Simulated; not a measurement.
# N2Sn2O2C2, r2SCAN: a self-consistent calculation at fixed positions

Program: an electronic-structure code (development build), plane waves with its own PAW datasets. The cell is a known structure type with other elements put in, at an estimated volume. It was generated, and needn't be a real material.

## Input

Lengths are in Å, energies in eV and positions fractional. Keys for the starting density, mixing and convergence are left out.

```yaml
crystal:
  lattice:
    - [5.80735, 0.0, 0.0]
    - [0.0, 6.761271, 0.0]
    - [0.0, 0.0, 3.624686]
  atoms:
    - { symbol: "N", position: [0.7865, 0.25, 0.2211] }
    - { symbol: "N", position: [0.2135, 0.75, 0.7789] }
    - { symbol: Sn, position: [0.0, 0.0, 0.0] }
    - { symbol: Sn, position: [0.0, 0.5, 0.0] }
    - { symbol: O, position: [0.3772, 0.25, 0.4415] }
    - { symbol: O, position: [0.6228, 0.75, 0.5585] }
    - { symbol: C, position: [0.5792, 0.25, 0.3259] }
    - { symbol: C, position: [0.4208, 0.75, 0.6741] }
kpoints:
  mp_grid: { grid: [3, 3, 5], shift: [0.5, 0.0, 0.5] }
magnetization:
  spin_polarized: false
scf:
  occupations: { method: fermi_dirac }
  lower_state_search: "off"
hamiltonian:
  pseudopotentials: { kind: paw }
  xc: r2scan
basis:
  ecutwfc: 500
```

## Result

- Free energy: -14481.9849 eV per cell, -1810.2481 eV per atom (its zero depends on the PAW datasets)
- Energy extrapolated to zero smearing: -14481.9488 eV per cell
- Valence electrons: 58
- k-points at the start of the run: 16
- Spin: not polarised

Electrons near each atom are the smooth valence density's integral over a sphere (radii in Å: N 1.02, Sn 1.40, O 0.95, C 1.06). The spheres may overlap, only waves up to 11 Å⁻¹ are summed, and the values aren't ionic charges.

| Atom | Electrons |
|---|---|
| N 1 | 5.30 |
| N 2 | 5.30 |
| Sn 3 | 12.10 |
| Sn 4 | 12.10 |
| O 5 | 5.88 |
| O 6 | 5.88 |
| C 7 | 5.10 |
| C 8 | 5.10 |

Long-wave Fourier components of the smooth valence density, as its integral over the cell times exp(-iG·r), in electrons:

| h k l | d, Å | Re | Im |
|---|---|---|---|
| 1 0 0 | 5.807 | 11.8 | 0.00 |
| 1 1 0 | 4.405 | 3.59 | 0.00 |
| 1 -1 0 | 4.405 | -3.59 | 0.00 |
| 0 0 1 | 3.625 | 8.55 | 0.00 |
| 0 2 0 | 3.381 | -3.90 | 0.00 |
| 0 1 1 | 3.195 | -14.2 | 0.00 |
| 0 1 -1 | 3.195 | 14.2 | 0.00 |
| 1 0 1 | 3.075 | 30.9 | 0.00 |
| 1 0 -1 | 3.075 | 18.0 | 0.00 |
| 1 2 0 | 2.922 | 24.1 | 0.00 |
| 1 -2 0 | 2.922 | 24.1 | 0.00 |
| 2 0 0 | 2.904 | 12.2 | 0.00 |
| 1 1 1 | 2.799 | 9.55 | 0.00 |
| 1 1 -1 | 2.799 | 1.96 | 0.00 |

This state isn't known to be the ground state.
